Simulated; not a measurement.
# Si2Ni6B, a composed functional: a self-consistent calculation at fixed positions

Program: an electronic-structure code (development build), plane waves with its own PAW datasets. The cell is a known structure type with other elements put in, at an estimated volume. It was generated, and needn't be a real material.

## Input

Lengths are in Å, energies in eV and positions fractional. Keys for the starting density, mixing and convergence are left out.

```yaml
crystal:
  lattice:
    - [3.141241, 5.440787, 0.0]
    - [-3.141241, 5.440787, 0.0]
    - [0.0, 0.0, 3.083011]
  atoms:
    - { symbol: Si, position: [0.3333, 0.3334, 0.5] }
    - { symbol: Si, position: [0.6667, 0.6666, 0.5] }
    - { symbol: Ni, position: [0.5996, 0.4004, 0.0] }
    - { symbol: Ni, position: [0.4004, 0.0, 0.0] }
    - { symbol: Ni, position: [0.0, 0.5996, 0.0] }
    - { symbol: Ni, position: [0.2418, 0.7582, 0.5] }
    - { symbol: Ni, position: [0.7582, 0.0, 0.5] }
    - { symbol: Ni, position: [0.0, 0.2418, 0.5] }
    - { symbol: B, position: [0.0, 0.0, 0.0] }
kpoints:
  mp_grid: { grid: [2, 2, 4], shift: [0, 0, 0] }
magnetization:
  spin_polarized: false
scf:
  occupations: { method: fermi_dirac }
hamiltonian:
  pseudopotentials: { kind: paw }
  xc: { preset: r2scan0, exx: 0.087 }
basis:
  ecutwfc: 500
```

## Result

The hybrid ran on the mesh above. Its free energy and density were then corrected to a 4×4×6 mesh, by adding the change that an r2SCAN run showed between the two meshes.

- Free energy: -36502.3557 eV per cell, -4055.8173 eV per atom (its zero depends on the PAW datasets)
- Valence electrons: 119
- k-points at the start of the run: 9
- Spin: not polarised

Electrons near each atom are the smooth valence density's integral over a sphere (radii in Å: Si 1.40, Ni 1.38, B 1.15). The spheres may overlap, only waves up to 11 Å⁻¹ are summed, and the values aren't ionic charges.

| Atom | Electrons |
|---|---|
| Si 1 | 3.56 |
| Si 2 | 3.56 |
| Ni 3 | 17.73 |
| Ni 4 | 17.73 |
| Ni 5 | 17.73 |
| Ni 6 | 17.87 |
| Ni 7 | 17.88 |
| Ni 8 | 17.87 |
| B 9 | 2.66 |

Long-wave Fourier components of the smooth valence density, as its integral over the cell times exp(-iG·r), in electrons:

| h k l | d, Å | Re | Im |
|---|---|---|---|
| 0 1 0 | 5.441 | 7.55 | 0.00 |
| 1 1 0 | 5.441 | 7.55 | 0.00 |
| 1 0 0 | 5.441 | 7.55 | 0.00 |
| 1 2 0 | 3.141 | -27.0 | -3.14 |
| 1 -1 0 | 3.141 | -27.0 | -3.14 |
| 2 1 0 | 3.141 | -27.0 | 3.14 |
| 0 0 1 | 3.083 | -0.85 | 0.00 |
| 0 2 0 | 2.720 | 8.69 | 0.00 |
| 2 2 0 | 2.720 | 8.68 | 0.00 |
| 2 0 0 | 2.720 | 8.68 | 0.00 |
| 0 1 1 | 2.682 | -20.4 | 0.00 |
| 0 1 -1 | 2.682 | -20.4 | 0.00 |
| 1 0 1 | 2.682 | -20.4 | 0.00 |
| 1 0 -1 | 2.682 | -20.4 | 0.00 |

This state isn't known to be the ground state.
